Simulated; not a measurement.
# VO3, PBE0: a self-consistent calculation at fixed positions

Program: an electronic-structure code (development build), plane waves with its own PAW datasets. The cell is a known structure type with other elements put in, then strained and with its atoms displaced. It was generated, and needn't be a real material.

## Input

Lengths are in Å, energies in eV and positions fractional. Keys for the starting density, mixing and convergence are left out.

```yaml
crystal:
  lattice:
    - [3.573302, 0.002848, -0.08095]
    - [0.002848, 3.526797, 0.002355]
    - [-0.08095, 0.002355, 3.615343]
  atoms:
    - { symbol: V, position: [0.002335, 0.00702, 0.989422], spin: 2.0 }
    - { symbol: O, position: [0.505374, 0.000337, 0.982997] }
    - { symbol: O, position: [0.990235, 0.491203, 0.999056] }
    - { symbol: O, position: [0.993145, 0.994912, 0.508002] }
kpoints:
  mp_grid: { grid: [5, 5, 5], shift: [0, 0, 0] }
magnetization:
  spin_polarized: true
scf:
  occupations: { method: fermi_dirac }
hamiltonian:
  pseudopotentials: { kind: paw }
  xc: pbe0
basis:
  ecutwfc: 420
```

## Result

- Free energy: -4611.1740 eV per cell, -1152.7935 eV per atom (its zero depends on the PAW datasets)
- Energy extrapolated to zero smearing: -4611.1729 eV per cell
- Valence electrons: 31
- k-points at the start of the run: 63
- Spin: collinear
- Total spin moment of the cell: about -1.0 μB

Electrons near each atom are the smooth valence density's integral over a sphere (radii in Å: V 1.40, O 0.95). The spheres may overlap, only waves up to 11 Å⁻¹ are summed, and the values aren't ionic charges. The spin moments are the program's own, from other spheres that don't overlap.

| Atom | Electrons | Spin moment, μB |
|---|---|---|
| V 1 | 15.07 | 0.27 |
| O 2 | 5.70 | -0.48 |
| O 3 | 5.79 | -0.24 |
| O 4 | 5.68 | -0.50 |

Long-wave Fourier components of the smooth valence density, as its integral over the cell times exp(-iG·r), in electrons:

| h k l | d, Å | Re | Im |
|---|---|---|---|
| 0 0 1 | 3.613 | 13.9 | 1.42 |
| 1 0 0 | 3.571 | 13.9 | 0.54 |
| 0 1 0 | 3.527 | 13.6 | -0.54 |
| 1 0 -1 | 2.599 | 3.27 | -0.20 |
| 0 1 1 | 2.525 | 3.15 | 0.40 |
| 0 1 -1 | 2.522 | 3.11 | -1.75 |
| 1 1 0 | 2.511 | 3.14 | -0.46 |
| 1 -1 0 | 2.507 | 3.13 | 0.38 |
| 1 0 1 | 2.484 | 3.11 | 0.39 |
| 1 1 -1 | 2.092 | -3.67 | -1.06 |
| 1 -1 -1 | 2.092 | -3.66 | 0.03 |
| 1 1 1 | 2.033 | -3.52 | -0.62 |
| 1 -1 1 | 2.029 | -3.55 | 0.44 |
| 0 0 2 | 1.806 | 12.6 | 0.97 |

This state isn't known to be the ground state. A hybrid can settle in a wrong state on a partly filled d or f shell, so these values are doubtful.
